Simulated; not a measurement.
# Sb2Li6O8, a composed functional: a self-consistent calculation at fixed positions

Program: an electronic-structure code (development build), plane waves with its own PAW datasets. The cell is a crystal's, with a point defect. It was generated, and needn't be a real material.

## Input

Lengths are in Å, energies in eV and positions fractional. Keys for the starting density, mixing and convergence are left out.

```yaml
crystal:
  lattice:
    - [5.113564, 0.00046, -0.002786]
    - [0.000544, 6.02431, -0.002778]
    - [-1.650236, -0.002367, 4.814746]
  atoms:
    - { symbol: Sb, position: [0.020162, 0.177836, 0.224354] }
    - { symbol: Li, position: [0.957564, 0.817673, 0.741948] }
    - { symbol: O, position: [0.206846, 0.106151, 0.936503] }
    - { symbol: O, position: [0.737136, 0.091652, 0.515541] }
    - { symbol: O, position: [0.828641, 0.895896, 0.018835] }
    - { symbol: O, position: [0.216962, 0.871287, 0.545787] }
    - { symbol: O, position: [0.759053, 0.350732, 0.009686] }
    - { symbol: O, position: [0.203142, 0.368752, 0.464805] }
    - { symbol: O, position: [0.237364, 0.622825, 0.986794] }
    - { symbol: O, position: [0.75443, 0.627763, 0.486513] }
    - { symbol: Sb, position: [0.959307, 0.629116, 0.222301] }
    - { symbol: Li, position: [0.017594, 0.389185, 0.762346] }
    - { symbol: Li, position: [0.492832, 0.163579, 0.755277] }
    - { symbol: Li, position: [0.523543, 0.859428, 0.236767] }
    - { symbol: Li, position: [0.511091, 0.434054, 0.282023] }
    - { symbol: Li, position: [0.476878, 0.593895, 0.71874] }
kpoints:
  mp_grid: { grid: [4, 3, 4], shift: [0.5, 0.0, 0.0] }
magnetization:
  spin_polarized: false
scf:
  occupations: { method: fermi_dirac, width: 0.0758 }
  lower_state_search: "off"
hamiltonian:
  pseudopotentials: { kind: paw }
  xc: { exchange: r2scan, correlation: pbesol }
basis:
  ecutwfc: 500
```

## Result

- Free energy: -18812.3305 eV per cell, -1175.7707 eV per atom (its zero depends on the PAW datasets)
- Energy extrapolated to zero smearing: -18812.3243 eV per cell
- Valence electrons: 96
- k-points at the start of the run: 24
- Spin: not polarised

Electrons near each atom are the smooth valence density's integral over a sphere (radii in Å: Sb 1.40, Li 1.40, O 0.95). The spheres may overlap, only waves up to 11 Å⁻¹ are summed, and the values aren't ionic charges.

| Atom | Electrons |
|---|---|
| Sb 1 | 14.46 |
| Li 2 | 4.79 |
| O 3 | 5.68 |
| O 4 | 5.59 |
| O 5 | 5.85 |
| O 6 | 5.61 |
| O 7 | 5.97 |
| O 8 | 6.01 |
| O 9 | 5.72 |
| O 10 | 5.84 |
| Sb 11 | 13.70 |
| Li 12 | 3.76 |
| Li 13 | 3.45 |
| Li 14 | 3.32 |
| Li 15 | 3.83 |
| Li 16 | 3.08 |

Long-wave Fourier components of the smooth valence density, as the integral over the cell of the density times exp(-iG·r), in electrons:

| h k l | d, Å | Re | Im |
|---|---|---|---|
| 0 1 0 | 6.024 | -2.75 | -1.01 |
| 1 0 0 | 4.836 | 25.2 | 1.68 |
| 0 0 1 | 4.814 | 2.97 | -16.0 |
| 1 0 -1 | 4.152 | 0.97 | 15.1 |
| 1 -1 0 | 3.772 | 2.54 | 0.15 |
| 1 1 0 | 3.771 | -2.80 | -1.48 |
| 0 1 -1 | 3.762 | 1.57 | -6.75 |
| 0 1 1 | 3.759 | -0.67 | 3.59 |
| 1 1 -1 | 3.420 | 7.92 | -6.06 |
| 1 -1 -1 | 3.418 | -3.96 | 1.22 |
| 0 2 0 | 3.012 | -3.94 | -12.3 |
| 1 0 1 | 2.964 | 9.95 | -13.4 |
| 1 -1 1 | 2.660 | 2.17 | -2.24 |
| 1 1 1 | 2.659 | -0.10 | 4.92 |

This state isn't known to be the ground state.
